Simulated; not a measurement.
# Al3Dy, HSE06: a self-consistent calculation at fixed positions

Program: an electronic-structure code (development build), plane waves with its own PAW datasets. The cell is a known structure type with other elements put in, at an estimated volume. It was generated, and needn't be a real material.

## Input

Lengths are in Å, energies in eV and positions fractional. Keys for the starting density, mixing and convergence are left out.

```yaml
crystal:
  lattice:
    - [0.0, 3.526435, 3.526435]
    - [3.526435, 0.0, 3.526435]
    - [3.526435, 3.526435, 0.0]
  atoms:
    - { symbol: Al, position: [0.5, 0.5, 0.5] }
    - { symbol: Al, position: [0.25, 0.25, 0.25] }
    - { symbol: Al, position: [0.75, 0.75, 0.75] }
    - { symbol: Dy, position: [0.0, 0.0, 0.0] }
kpoints:
  mp_grid: { grid: [3, 3, 3], shift: [0, 0, 0] }
magnetization:
  spin_polarized: false
scf:
  occupations: { method: fermi_dirac }
hamiltonian:
  pseudopotentials: { kind: paw }
  xc: hse06
basis:
  ecutwfc: 420
```

## Result

The hybrid ran on the mesh above. Its free energy and density were then corrected to a 5×5×5 mesh, by adding the change that a PBE run showed between the two meshes.

- Free energy: -12214.3226 eV per cell, -3053.5806 eV per atom (its zero depends on the PAW datasets)
- Valence electrons: 29
- Spin: not polarised

Electrons near each atom are the smooth valence density's integral over a sphere (radii in Å: Al 1.40, Dy 1.40). The spheres may overlap, only waves up to 11 Å⁻¹ are summed, and the values aren't ionic charges.

| Atom | Electrons |
|---|---|
| Al 1 | 1.81 |
| Al 2 | 1.92 |
| Al 3 | 1.92 |
| Dy 4 | 18.02 |

Long-wave Fourier components of the smooth valence density, as its integral over the cell times exp(-iG·r), in electrons:

| h k l | d, Å | Re | Im |
|---|---|---|---|
| 0 0 1 | 4.072 | 14.0 | 0.00 |
| 0 1 0 | 4.072 | 14.0 | 0.00 |
| 1 0 0 | 4.072 | 14.0 | 0.00 |
| 1 1 1 | 4.072 | 14.0 | 0.00 |
| 0 1 1 | 3.526 | 13.2 | 0.00 |
| 1 0 1 | 3.526 | 13.2 | 0.00 |
| 1 1 0 | 3.526 | 13.2 | 0.00 |
| 1 2 1 | 2.494 | 11.3 | 0.00 |
| 2 1 1 | 2.494 | 11.2 | 0.00 |
| 0 1 -1 | 2.494 | 11.2 | 0.00 |
| 1 0 -1 | 2.494 | 11.3 | 0.00 |
| 1 1 2 | 2.494 | 11.2 | 0.00 |
| 1 -1 0 | 2.494 | 11.2 | 0.00 |
| 0 1 2 | 2.127 | 9.59 | 0.00 |

A later search on this cell and these settings reached a lower state, so the state above isn't the ground state.
